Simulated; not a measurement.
# Au3Y3In3, LDA: a self-consistent calculation at fixed positions

Program: an electronic-structure code (development build), plane waves with its own PAW datasets. The cell is a slab in vacuum. It was generated, and needn't be a real material.

## Input

Lengths are in Å, energies in eV and positions fractional. Keys for the starting density, mixing and convergence are left out.

```yaml
crystal:
  lattice:
    - [7.13152, 0.0, 0.0]
    - [3.04177, 6.697835, 0.0]
    - [0.0, 0.0, 19.13546385]
  atoms:
    - { symbol: Au, position: [0.324915, 0.32979, 0.45785284] }
    - { symbol: Au, position: [0.649804, 0.663676, 0.44512469] }
    - { symbol: "Y", position: [0.585566, 0.389867, 0.55410058] }
    - { symbol: "Y", position: [0.413116, 0.005058, 0.54957691] }
    - { symbol: "Y", position: [0.004967, 0.587394, 0.55482771] }
    - { symbol: Au, position: [0.992018, 0.990177, 0.55579859] }
    - { symbol: In, position: [0.229273, 0.755872, 0.44420141] }
    - { symbol: In, position: [0.754992, 0.989466, 0.44992575] }
    - { symbol: In, position: [0.988801, 0.230679, 0.44725111] }
kpoints:
  mp_grid: { grid: [3, 3, 1], shift: [0.5, 0.5, 0.0] }
magnetization:
  spin_polarized: false
scf:
  occupations: { method: fermi_dirac }
  lower_state_search: "off"
hamiltonian:
  pseudopotentials: { kind: paw }
  xc: lda
efield:
  axis: 3
  dipole_correction: true
  amplitude: 0.216
basis:
  ecutwfc: 420
```

## Result

- Free energy: -66201.2404 eV per cell, -7355.6934 eV per atom (its zero depends on the PAW datasets)
- Energy extrapolated to zero smearing: -66201.0803 eV per cell
- Valence electrons: 129
- k-points at the start of the run: 5
- Spin: not polarised

Electrons near each atom are the smooth valence density's integral over a sphere (radii in Å: Au 1.40, Y 1.40, In 1.40). The spheres may overlap, only waves up to 11 Å⁻¹ are summed, and the values aren't ionic charges.

| Atom | Electrons |
|---|---|
| Au 1 | 17.92 |
| Au 2 | 17.81 |
| Y 3 | 8.82 |
| Y 4 | 8.82 |
| Y 5 | 8.79 |
| Au 6 | 17.94 |
| In 7 | 11.48 |
| In 8 | 11.57 |
| In 9 | 11.51 |

Long-wave Fourier components of the smooth valence density, as its integral over the cell times exp(-iG·r), in electrons:

| h k l | d, Å | Re | Im |
|---|---|---|---|
| 0 0 1 | 19.136 | -120 | -6.99 |
| 0 0 2 | 9.568 | 95.8 | 13.2 |
| 0 1 0 | 6.698 | 7.66 | 0.17 |
| 1 0 0 | 6.493 | 6.01 | -0.04 |
| 0 0 3 | 6.378 | -62.2 | -17.9 |
| 0 1 1 | 6.322 | -5.53 | 5.11 |
| 0 1 -1 | 6.322 | -8.60 | -4.58 |
| 1 0 1 | 6.149 | -5.03 | 5.45 |
| 1 0 -1 | 6.149 | -5.62 | -4.86 |
| 1 1 0 | 6.087 | 7.26 | 3.38 |
| 1 1 1 | 5.800 | -9.14 | 0.75 |
| 1 1 -1 | 5.800 | -3.66 | -7.68 |
| 0 1 2 | 5.487 | 2.88 | -10.3 |
| 0 1 -2 | 5.487 | 7.97 | 7.48 |

This state isn't known to be the ground state.
